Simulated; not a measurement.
# Lu6P2O8, PBE: a self-consistent calculation at fixed positions

Program: an electronic-structure code (development build), plane waves with its own PAW datasets. The cell is a known structure type with other elements put in, at an estimated volume. It was generated, and needn't be a real material.

## Input

Lengths are in Å, energies in eV and positions fractional. Keys for the starting density, mixing and convergence are left out.

```yaml
crystal:
  lattice:
    - [7.028304, 0.0, 0.0]
    - [0.0, 6.021929, 0.0]
    - [0.0, 0.0, 5.580577]
  atoms:
    - { symbol: Lu, position: [0.2481, 0.3277, 0.986] }
    - { symbol: Lu, position: [0.2519, 0.6723, 0.486] }
    - { symbol: Lu, position: [0.7519, 0.3277, 0.986] }
    - { symbol: Lu, position: [0.7481, 0.6723, 0.486] }
    - { symbol: Lu, position: [0.5, 0.8428, 0.9893] }
    - { symbol: Lu, position: [0.0, 0.1572, 0.4893] }
    - { symbol: P, position: [0.0, 0.8243, 0.0] }
    - { symbol: P, position: [0.5, 0.1757, 0.5] }
    - { symbol: O, position: [0.20777, 0.68676, 0.8961] }
    - { symbol: O, position: [0.29223, 0.31324, 0.3961] }
    - { symbol: O, position: [0.79223, 0.68676, 0.8961] }
    - { symbol: O, position: [0.70777, 0.31324, 0.3961] }
    - { symbol: O, position: [0.0, 0.1052, 0.9004] }
    - { symbol: O, position: [0.5, 0.8948, 0.4004] }
    - { symbol: O, position: [0.5, 0.1814, 0.8172] }
    - { symbol: O, position: [0.0, 0.8186, 0.3172] }
kpoints:
  mp_grid: { grid: [3, 3, 3], shift: [0.5, 0.0, 0.5] }
magnetization:
  spin_polarized: false
scf:
  occupations: { method: fermi_dirac, width: 0.0108 }
  lower_state_search: "off"
hamiltonian:
  pseudopotentials: { kind: paw }
  xc: pbe
basis:
  ecutwfc: 420
```

## Result

- Free energy: -94449.1054 eV per cell, -5903.0691 eV per atom (its zero depends on the PAW datasets)
- Energy extrapolated to zero smearing: -94449.1017 eV per cell
- Valence electrons: 208
- k-points at the start of the run: 8
- Spin: not polarised

Electrons near each atom are the smooth valence density's integral over a sphere (radii in Å: Lu 1.40, P 1.39, O 0.95). The spheres may overlap, only waves up to 11 Å⁻¹ are summed, and the values aren't ionic charges.

| Atom | Electrons |
|---|---|
| Lu 1 | 23.09 |
| Lu 2 | 23.09 |
| Lu 3 | 23.09 |
| Lu 4 | 23.09 |
| Lu 5 | 23.04 |
| Lu 6 | 23.04 |
| P 7 | 6.21 |
| P 8 | 6.21 |
| O 9 | 5.74 |
| O 10 | 5.74 |
| O 11 | 5.74 |
| O 12 | 5.74 |
| O 13 | 5.75 |
| O 14 | 5.75 |
| O 15 | 5.82 |
| O 16 | 5.82 |

Long-wave Fourier components of the smooth valence density, as its integral over the cell times exp(-iG·r), in electrons:

| h k l | d, Å | Re | Im |
|---|---|---|---|
| 0 1 0 | 6.022 | -9.39 | 0.00 |
| 1 1 0 | 4.573 | 0.00 | -22.0 |
| 1 -1 0 | 4.573 | 0.00 | 22.0 |
| 1 0 1 | 4.370 | -25.6 | -2.64 |
| 1 0 -1 | 4.370 | -25.6 | 2.64 |
| 0 1 1 | 4.093 | 4.57 | -26.1 |
| 0 1 -1 | 4.093 | -4.57 | -26.1 |
| 1 1 1 | 3.537 | -16.0 | -1.79 |
| 1 1 -1 | 3.537 | -16.0 | 1.79 |
| 1 -1 1 | 3.537 | -16.0 | -1.79 |
| 1 -1 -1 | 3.537 | -16.0 | 1.79 |
| 2 0 0 | 3.514 | -29.8 | 0.00 |
| 2 1 0 | 3.035 | 69.5 | 0.00 |
| 2 -1 0 | 3.035 | 69.5 | 0.00 |

This state isn't known to be the ground state.
